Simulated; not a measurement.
# Ru2Ce2Si2, r2SCAN: a self-consistent calculation at fixed positions

Program: an electronic-structure code (development build), plane waves with its own PAW datasets. The cell is disordered. It was generated, and needn't be a real material.

## Input

Lengths are in Å, energies in eV and positions fractional. Keys for the starting density, mixing and convergence are left out.

```yaml
crystal:
  lattice:
    - [4.723497, -0.726498, 0.726583]
    - [-0.491276, 4.557294, -0.049786]
    - [0.945622, 1.252807, 5.96365]
  atoms:
    - { symbol: Ru, position: [0.418994, 0.93735, 0.804717] }
    - { symbol: Ru, position: [0.509636, 0.504403, 0.071161] }
    - { symbol: Ce, position: [0.929417, 0.585765, 0.624564] }
    - { symbol: Ce, position: [0.640467, 0.982192, 0.312107] }
    - { symbol: Si, position: [0.155874, 0.194523, 0.425104] }
    - { symbol: Si, position: [0.128014, 0.258399, 0.922977] }
kpoints:
  mp_grid: { grid: [4, 4, 3], shift: [0.0, 0.0, 0.5] }
magnetization:
  spin_polarized: false
scf:
  occupations: { method: fermi_dirac }
  lower_state_search: standard
hamiltonian:
  pseudopotentials: { kind: paw }
  xc: r2scan
basis:
  ecutwfc: 500
```

## Result

- Free energy: -26237.3779 eV per cell, -4372.8963 eV per atom (its zero depends on the PAW datasets)
- Energy extrapolated to zero smearing: -26237.2419 eV per cell
- Valence electrons: 64
- k-points at the start of the run: 26
- Spin: not polarised

Electrons near each atom are the smooth valence density's integral over a sphere (radii in Å: Ru 1.40, Ce 1.40, Si 1.40). The spheres may overlap, only waves up to 11 Å⁻¹ are summed, and the values aren't ionic charges.

| Atom | Electrons |
|---|---|
| Ru 1 | 15.13 |
| Ru 2 | 15.37 |
| Ce 3 | 9.62 |
| Ce 4 | 9.61 |
| Si 5 | 3.78 |
| Si 6 | 3.58 |

Long-wave Fourier components of the smooth valence density, as its integral over the cell times exp(-iG·r), in electrons:

| h k l | d, Å | Re | Im |
|---|---|---|---|
| 0 0 1 | 5.742 | 7.34 | 5.14 |
| 1 0 0 | 4.419 | -18.6 | 0.00 |
| 0 1 0 | 4.279 | 0.76 | 5.28 |
| 1 0 1 | 4.229 | -8.51 | -1.23 |
| 0 1 1 | 3.960 | -12.1 | 3.99 |
| 1 -1 0 | 3.722 | -3.93 | 0.09 |
| 1 -1 1 | 3.193 | 16.0 | -12.5 |
| 0 1 -1 | 3.069 | -0.65 | -5.89 |
| 1 -1 -1 | 3.058 | 1.04 | 14.2 |
| 1 0 -1 | 3.055 | -20.1 | -5.72 |
| 1 0 2 | 2.871 | 7.19 | -1.80 |
| 0 0 2 | 2.871 | -3.18 | -1.15 |
| 1 1 1 | 2.851 | 19.1 | -14.0 |
| 0 1 2 | 2.736 | -13.2 | 14.5 |

This state isn't known to be the ground state.
